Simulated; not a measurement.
# S8Ni4, PBE: a self-consistent calculation at fixed positions

Program: an electronic-structure code (development build), plane waves with its own PAW datasets. The cell is a known structure type with other elements put in, then strained and with its atoms displaced. It was generated, and needn't be a real material.

## Input

Lengths are in Å, energies in eV and positions fractional. Keys for the starting density, mixing and convergence are left out.

```yaml
crystal:
  lattice:
    - [5.487057, 0.056994, 0.047636]
    - [0.056994, 5.454371, -0.06169]
    - [0.047636, -0.06169, 5.43361]
  atoms:
    - { symbol: S, position: [0.350561, 0.407026, 0.395182] }
    - { symbol: S, position: [0.129592, 0.562274, 0.899513] }
    - { symbol: S, position: [0.88468, 0.159672, 0.586715] }
    - { symbol: S, position: [0.564197, 0.861328, 0.1545] }
    - { symbol: S, position: [0.579019, 0.621716, 0.61501] }
    - { symbol: S, position: [0.872439, 0.403055, 0.085073] }
    - { symbol: S, position: [0.124987, 0.868939, 0.419009] }
    - { symbol: S, position: [0.394439, 0.148501, 0.875101] }
    - { symbol: Ni, position: [0.997459, 0.012214, 0.016317] }
    - { symbol: Ni, position: [0.525787, 0.992044, 0.457671] }
    - { symbol: Ni, position: [0.510131, 0.459076, 0.015763] }
    - { symbol: Ni, position: [0.046485, 0.494087, 0.553829] }
kpoints:
  mp_grid: { grid: [4, 4, 4], shift: [0.0, 0.5, 0.0] }
magnetization:
  spin_polarized: false
scf:
  occupations: { method: fermi_dirac }
  lower_state_search: "off"
hamiltonian:
  pseudopotentials: { kind: paw }
  xc: pbe
basis:
  ecutwfc: 420
```

## Result

- Free energy: -30572.3044 eV per cell, -2547.6920 eV per atom (its zero depends on the PAW datasets)
- Energy extrapolated to zero smearing: -30572.1803 eV per cell
- Valence electrons: 120
- k-points at the start of the run: 32
- Spin: not polarised

Electrons near each atom are the smooth valence density's integral over a sphere (radii in Å: S 1.32, Ni 1.38). The spheres may overlap, only waves up to 11 Å⁻¹ are summed, and the values aren't ionic charges.

| Atom | Electrons |
|---|---|
| S 1 | 5.95 |
| S 2 | 6.01 |
| S 3 | 5.59 |
| S 4 | 6.05 |
| S 5 | 5.51 |
| S 6 | 5.87 |
| S 7 | 5.46 |
| S 8 | 5.62 |
| Ni 9 | 17.57 |
| Ni 10 | 18.69 |
| Ni 11 | 18.77 |
| Ni 12 | 19.00 |

Long-wave Fourier components of the smooth valence density, as its integral over the cell times exp(-iG·r), in electrons:

| h k l | d, Å | Re | Im |
|---|---|---|---|
| 1 0 0 | 5.486 | -1.99 | -3.55 |
| 0 1 0 | 5.452 | -3.33 | -6.13 |
| 0 0 1 | 5.432 | -0.15 | -1.97 |
| 1 1 0 | 3.909 | 0.03 | 5.90 |
| 1 0 1 | 3.895 | 3.00 | 12.4 |
| 0 1 -1 | 3.893 | -4.09 | 3.65 |
| 1 -1 0 | 3.827 | -1.32 | 7.42 |
| 1 0 -1 | 3.826 | -1.91 | -5.40 |
| 0 1 1 | 3.805 | 0.67 | -16.2 |
| 1 1 -1 | 3.178 | 44.8 | 0.18 |
| 1 -1 1 | 3.171 | 43.6 | -14.4 |
| 1 1 1 | 3.167 | 42.4 | -6.33 |
| 1 -1 -1 | 3.087 | 44.4 | -8.43 |
| 2 0 0 | 2.743 | 51.6 | -11.8 |

This state isn't known to be the ground state.
